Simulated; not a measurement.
# Cl3Y, PBE: a self-consistent calculation at fixed positions

Program: an electronic-structure code (development build), plane waves with its own PAW datasets. The cell is a known structure type with other elements put in, at an estimated volume. It was generated, and needn't be a real material.

## Input

Lengths are in Å, energies in eV and positions fractional. Keys for the starting density, mixing and convergence are left out.

```yaml
crystal:
  lattice:
    - [4.719196, 0.0, 0.0]
    - [0.0, 4.719196, 0.0]
    - [0.0, 0.0, 4.719196]
  atoms:
    - { symbol: Cl, position: [0.0, 0.5, 0.5] }
    - { symbol: Cl, position: [0.5, 0.0, 0.5] }
    - { symbol: Cl, position: [0.5, 0.5, 0.0] }
    - { symbol: "Y", position: [0.0, 0.0, 0.0] }
kpoints:
  mp_grid: { grid: [4, 4, 4], shift: [0.0, 0.0, 0.0] }
magnetization:
  spin_polarized: false
scf:
  occupations: { method: cold, width: 0.1473 }
  lower_state_search: "off"
hamiltonian:
  pseudopotentials: { kind: paw }
  xc: pbe
basis:
  ecutwfc: 420
```

## Result

- Free energy: -7092.6385 eV per cell, -1773.1596 eV per atom (its zero depends on the PAW datasets)
- Energy extrapolated to zero smearing: -7092.6385 eV per cell
- Valence electrons: 32
- k-points at the start of the run: 10
- Spin: not polarised

Electrons near each atom are the smooth valence density's integral over a sphere (radii in Å: Cl 1.28, Y 1.40). The spheres may overlap, only waves up to 11 Å⁻¹ are summed, and the values aren't ionic charges.

| Atom | Electrons |
|---|---|
| Cl 1 | 6.15 |
| Cl 2 | 6.15 |
| Cl 3 | 6.15 |
| Y 4 | 8.33 |

Long-wave Fourier components of the smooth valence density, as its integral over the cell times exp(-iG·r), in electrons:

| h k l | d, Å | Re | Im |
|---|---|---|---|
| 0 0 1 | 4.719 | 1.81 | 0.00 |
| 0 1 0 | 4.719 | 1.81 | 0.00 |
| 1 0 0 | 4.719 | 1.81 | 0.00 |
| 0 1 1 | 3.337 | 1.65 | 0.00 |
| 0 1 -1 | 3.337 | 1.65 | 0.00 |
| 1 0 1 | 3.337 | 1.65 | 0.00 |
| 1 0 -1 | 3.337 | 1.65 | 0.00 |
| 1 1 0 | 3.337 | 1.65 | 0.00 |
| 1 -1 0 | 3.337 | 1.65 | 0.00 |
| 1 1 1 | 2.725 | 13.7 | 0.00 |
| 1 1 -1 | 2.725 | 13.7 | 0.00 |
| 1 -1 1 | 2.725 | 13.7 | 0.00 |
| 1 -1 -1 | 2.725 | 13.7 | 0.00 |
| 0 0 2 | 2.360 | 10.5 | 0.00 |

This state isn't known to be the ground state.
